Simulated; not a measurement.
# Ru2O4, PBE with spin-orbit coupling: a self-consistent calculation at fixed positions

Program: an electronic-structure code (development build), plane waves with its own PAW datasets. The cell is strained, with displaced atoms. It was generated, and needn't be a real material.

## Input

Lengths are in Å, energies in eV and positions fractional. Keys for the starting density, mixing and convergence are left out.

```yaml
crystal:
  lattice:
    - [4.725987, -0.0254, -0.096534]
    - [-0.025107, 4.513428, 0.0074]
    - [-0.066559, 0.005162, 3.135269]
  atoms:
    - { symbol: Ru, position: [0.023553, 0.019437, 0.953729], spin: 2, spin_axis: [0.99978, -0.00537, -0.02042] }
    - { symbol: Ru, position: [0.511588, 0.503285, 0.542964], spin: 2, spin_axis: [0.99978, -0.00537, -0.02042] }
    - { symbol: O, position: [0.299653, 0.248803, 0.019313] }
    - { symbol: O, position: [0.689486, 0.672555, 0.943966] }
    - { symbol: O, position: [0.736819, 0.157768, 0.427319] }
    - { symbol: O, position: [0.212278, 0.851313, 0.459567] }
kpoints:
  mp_grid: { grid: [4, 4, 6], shift: [0.0, 0.0, 0.0] }
magnetization:
  noncollinear: true
  spin_orbit: true
scf:
  occupations: { method: gaussian, width: 0.0222 }
hamiltonian:
  pseudopotentials: { kind: paw_fr }
  xc: pbe
basis:
  ecutwfc: 420
```

## Result

- Free energy: -14023.2846 eV per cell, -2337.2141 eV per atom (its zero depends on the PAW datasets)
- Energy extrapolated to zero smearing: -14023.2839 eV per cell
- Valence electrons: 56
- k-points at the start of the run: 96
- Spin: spinor wavefunctions
- Total spin moment of the cell: about (0.1, -0.1, 0.5) μB

Electrons near each atom are the smooth valence density's integral over a sphere (radii in Å: Ru 1.40, O 0.95). The spheres may overlap, only waves up to 11 Å⁻¹ are summed, and the values aren't ionic charges. The spin moments are the program's own, under a smooth weight round each atom that overlaps its neighbours', so an atom can show some of a neighbour's spin and they needn't add up to the total.

| Atom | Electrons | Spin moment (x, y, z), μB |
|---|---|---|
| Ru 1 | 16.07 | 0.06, -0.06, 0.31 |
| Ru 2 | 15.93 | 0.02, -0.01, 0.01 |
| O 3 | 5.86 | 0.03, -0.03, 0.14 |
| O 4 | 5.83 | 0.01, 0.00, 0.01 |
| O 5 | 5.63 | 0.01, -0.01, 0.04 |
| O 6 | 5.69 | 0.02, -0.01, 0.07 |

Long-wave Fourier components of the smooth valence density, as the integral over the cell of the density times exp(-iG·r), in electrons:

| h k l | d, Å | Re | Im |
|---|---|---|---|
| 1 0 0 | 4.723 | -2.89 | -0.93 |
| 0 1 0 | 4.513 | 3.51 | -2.04 |
| 1 -1 0 | 3.281 | 22.2 | -4.10 |
| 1 1 0 | 3.245 | 20.3 | -4.74 |
| 0 0 1 | 3.133 | 0.14 | 3.33 |
| 1 0 -1 | 2.662 | 13.7 | -1.60 |
| 0 1 1 | 2.577 | 7.70 | -3.96 |
| 0 1 -1 | 2.570 | 11.7 | 0.16 |
| 1 0 1 | 2.562 | 11.7 | -2.17 |
| 2 0 0 | 2.361 | 2.01 | -5.97 |
| 1 -1 -1 | 2.302 | 11.3 | -6.89 |
| 1 1 -1 | 2.284 | -13.6 | -4.72 |
| 0 2 0 | 2.257 | 5.92 | -4.77 |
| 1 -1 1 | 2.232 | 11.4 | 6.35 |

This state isn't known to be the ground state.
